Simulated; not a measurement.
# Y2Hg6, PBE: a self-consistent calculation at fixed positions

Program: an electronic-structure code (development build), plane waves with its own PAW datasets. The cell is strained, with displaced atoms. It was generated, and needn't be a real material.

## Input

Lengths are in Å, energies in eV and positions fractional. Keys for the starting density, mixing and convergence are left out.

```yaml
crystal:
  lattice:
    - [3.292082, 5.688465, -0.042674]
    - [-3.283496, 5.683508, 0.031898]
    - [-0.055521, -0.004632, 4.881265]
  atoms:
    - { symbol: "Y", position: [0.316717, 0.351874, 0.266157] }
    - { symbol: "Y", position: [0.659059, 0.67839, 0.750773] }
    - { symbol: Hg, position: [0.826182, 0.845431, 0.230692] }
    - { symbol: Hg, position: [0.169859, 0.685435, 0.758759] }
    - { symbol: Hg, position: [0.33895, 0.836893, 0.241078] }
    - { symbol: Hg, position: [0.163424, 0.17616, 0.746998] }
    - { symbol: Hg, position: [0.82103, 0.32755, 0.230921] }
    - { symbol: Hg, position: [0.655108, 0.171807, 0.754664] }
kpoints:
  mp_grid: { grid: [3, 3, 4], shift: [0.5, 0.5, 0.5] }
magnetization:
  spin_polarized: false
scf:
  occupations: { method: fermi_dirac }
  lower_state_search: "off"
hamiltonian:
  pseudopotentials: { kind: paw }
  xc: pbe
basis:
  ecutwfc: 420
```

## Result

- Free energy: -90580.7888 eV per cell, -11322.5986 eV per atom (its zero depends on the PAW datasets)
- Energy extrapolated to zero smearing: -90580.7107 eV per cell
- Valence electrons: 142
- k-points at the start of the run: 18
- Spin: not polarised

Electrons near each atom are the smooth valence density's integral over a sphere (radii in Å: Y 1.40, Hg 1.40). The spheres may overlap, only waves up to 11 Å⁻¹ are summed, and the values aren't ionic charges.

| Atom | Electrons |
|---|---|
| Y 1 | 8.85 |
| Y 2 | 8.85 |
| Hg 3 | 18.65 |
| Hg 4 | 18.65 |
| Hg 5 | 18.66 |
| Hg 6 | 18.65 |
| Hg 7 | 18.64 |
| Hg 8 | 18.66 |

Long-wave Fourier components of the smooth valence density, as its integral over the cell times exp(-iG·r), in electrons:

| h k l | d, Å | Re | Im |
|---|---|---|---|
| 1 0 0 | 5.695 | 5.73 | 0.03 |
| 0 1 0 | 5.688 | 10.9 | -0.20 |
| 1 1 0 | 5.686 | 10.7 | 0.38 |
| 0 0 1 | 4.880 | 5.20 | 0.28 |
| 1 0 -1 | 3.744 | -14.0 | 2.69 |
| 0 1 1 | 3.739 | 13.9 | 1.55 |
| 1 1 -1 | 3.707 | 14.5 | 0.64 |
| 1 1 1 | 3.700 | -11.1 | -0.55 |
| 0 1 -1 | 3.670 | -12.3 | 2.04 |
| 1 0 1 | 3.669 | 16.7 | 3.25 |
| 1 -1 0 | 3.287 | -15.6 | 1.56 |
| 2 1 0 | 3.286 | -15.7 | 0.89 |
| 1 2 0 | 3.282 | -14.8 | 1.87 |
| 2 0 0 | 2.848 | -41.1 | -2.76 |

This state isn't known to be the ground state.
